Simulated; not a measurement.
# F6PtTa, PBE: a self-consistent calculation at fixed positions

Program: an electronic-structure code (development build), plane waves with its own PAW datasets. The cell is a known structure type with other elements put in, then strained and with its atoms displaced. It was generated, and needn't be a real material.

## Input

Lengths are in Å, energies in eV and positions fractional. Keys for the starting density, mixing and convergence are left out.

```yaml
crystal:
  lattice:
    - [5.234452, 0.096642, -0.011816]
    - [-2.533531, 4.359215, 0.146417]
    - [-0.066808, -2.787159, 4.716373]
  atoms:
    - { symbol: F, position: [0.259967, 0.931952, 0.749559] }
    - { symbol: F, position: [0.876762, 0.14396, 0.746658] }
    - { symbol: F, position: [0.699298, 0.579369, 0.78845] }
    - { symbol: F, position: [0.766213, 0.154491, 0.218865] }
    - { symbol: F, position: [0.101174, 0.892109, 0.234352] }
    - { symbol: F, position: [0.359858, 0.465432, 0.201088] }
    - { symbol: Pt, position: [0.01218, 0.042619, 0.026806] }
    - { symbol: Ta, position: [0.499221, 0.005485, 0.51213] }
kpoints:
  mp_grid: { grid: [4, 5, 4], shift: [0.5, 0.5, 0.0] }
magnetization:
  spin_polarized: false
scf:
  occupations: { method: fermi_dirac }
  lower_state_search: "off"
hamiltonian:
  pseudopotentials: { kind: paw }
  xc: pbe
basis:
  ecutwfc: 420
```

## Result

- Free energy: -27298.9248 eV per cell, -3412.3656 eV per atom (its zero depends on the PAW datasets)
- Energy extrapolated to zero smearing: -27298.8221 eV per cell
- Valence electrons: 73
- k-points at the start of the run: 40
- Spin: not polarised

Electrons near each atom are the smooth valence density's integral over a sphere (radii in Å: F 0.96, Pt 1.40, Ta 1.40). The spheres may overlap, only waves up to 11 Å⁻¹ are summed, and the values aren't ionic charges.

| Atom | Electrons |
|---|---|
| F 1 | 6.81 |
| F 2 | 6.78 |
| F 3 | 6.79 |
| F 4 | 6.81 |
| F 5 | 6.88 |
| F 6 | 6.83 |
| Pt 7 | 18.49 |
| Ta 8 | 11.37 |

Long-wave Fourier components of the smooth valence density, as its integral over the cell times exp(-iG·r), in electrons:

| h k l | d, Å | Re | Im |
|---|---|---|---|
| 0 0 1 | 4.803 | 9.89 | -1.42 |
| 1 0 0 | 4.394 | 8.58 | 0.74 |
| 1 -1 0 | 4.274 | 7.29 | 0.46 |
| 0 1 -1 | 4.134 | 5.74 | -3.57 |
| 0 1 0 | 3.865 | 26.6 | -5.55 |
| 1 0 -1 | 3.814 | 25.5 | 2.20 |
| 1 -1 1 | 3.709 | 27.0 | -0.49 |
| 1 0 1 | 2.868 | 10.1 | -2.07 |
| 1 -1 -1 | 2.846 | 13.0 | 5.15 |
| 0 1 -2 | 2.704 | 12.0 | 4.04 |
| 2 -1 0 | 2.616 | 3.20 | -1.48 |
| 1 1 -1 | 2.600 | -0.52 | 4.91 |
| 1 -2 1 | 2.518 | 1.82 | -0.32 |
| 0 1 1 | 2.484 | -1.15 | -2.00 |

This state isn't known to be the ground state.
